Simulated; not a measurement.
# K4H4O3N, PBE: a self-consistent calculation at fixed positions

Program: an electronic-structure code (development build), plane waves with its own PAW datasets. The cell is a crystal's, with a point defect. It was generated, and needn't be a real material.

## Input

Lengths are in Å, energies in eV and positions fractional. Keys for the starting density, mixing and convergence are left out.

```yaml
crystal:
  lattice:
    - [5.918027, 0.134274, 0.200456]
    - [0.089668, 4.00689, 0.049719]
    - [-2.447616, 0.030198, 7.01405]
  atoms:
    - { symbol: K, position: [0.765418, 0.25129, 0.064592] }
    - { symbol: K, position: [0.739437, 0.762056, 0.443109] }
    - { symbol: K, position: [0.234543, 0.741328, 0.941282] }
    - { symbol: K, position: [0.264109, 0.237896, 0.56221] }
    - { symbol: H, position: [0.299462, 0.133046, 0.230984] }
    - { symbol: H, position: [0.197064, 0.627916, 0.262366] }
    - { symbol: H, position: [0.697203, 0.867426, 0.761105] }
    - { symbol: H, position: [0.802769, 0.362446, 0.734064] }
    - { symbol: O, position: [0.449957, 0.263753, 0.210323] }
    - { symbol: O, position: [0.045128, 0.75142, 0.28312] }
    - { symbol: O, position: [0.550918, 0.743924, 0.787966] }
    - { symbol: "N", position: [0.946456, 0.231792, 0.709373] }
kpoints:
  mp_grid: { grid: [3, 5, 3], shift: [0.0, 0.0, 0.5] }
magnetization:
  spin_polarized: false
scf:
  occupations: { method: fermi_dirac }
  lower_state_search: "off"
hamiltonian:
  pseudopotentials: { kind: paw }
  xc: pbe
total_charge: 1
basis:
  ecutwfc: 420
```

## Result

- Free energy: -8306.1874 eV per cell, -692.1823 eV per atom (its zero depends on the PAW datasets)
- Energy extrapolated to zero smearing: -8305.9889 eV per cell
- Valence electrons: 62
- k-points at the start of the run: 23
- Spin: not polarised

Electrons near each atom are the smooth valence density's integral over a sphere (radii in Å: K 1.40, H 0.66, O 0.95, N 1.02). The spheres may overlap, only waves up to 11 Å⁻¹ are summed, and the values aren't ionic charges.

| Atom | Electrons |
|---|---|
| K 1 | 7.88 |
| K 2 | 7.88 |
| K 3 | 7.88 |
| K 4 | 7.89 |
| H 5 | 0.79 |
| H 6 | 0.86 |
| H 7 | 0.82 |
| H 8 | 0.93 |
| O 9 | 5.61 |
| O 10 | 5.65 |
| O 11 | 5.62 |
| N 12 | 4.69 |

Long-wave Fourier components of the smooth valence density, as its integral over the cell times exp(-iG·r), in electrons:

| h k l | d, Å | Re | Im |
|---|---|---|---|
| 0 0 1 | 7.091 | 0.35 | -1.12 |
| 1 0 0 | 5.648 | -0.73 | -0.04 |
| 1 0 -1 | 5.245 | -3.88 | 1.03 |
| 0 1 0 | 4.003 | 0.43 | 1.14 |
| 1 0 1 | 3.889 | -1.64 | -1.52 |
| 0 0 2 | 3.546 | -2.29 | -0.66 |
| 0 1 1 | 3.521 | -2.46 | 0.45 |
| 1 0 -2 | 3.511 | 1.01 | -0.25 |
| 0 1 -1 | 3.452 | -0.05 | -0.68 |
| 1 1 0 | 3.346 | -0.04 | 1.72 |
| 1 1 -1 | 3.228 | 1.95 | 0.47 |
| 1 -1 0 | 3.191 | 0.83 | -0.87 |
| 1 -1 -1 | 3.138 | -2.28 | -0.31 |
| 2 0 -1 | 2.942 | -0.57 | 1.02 |

This state isn't known to be the ground state.
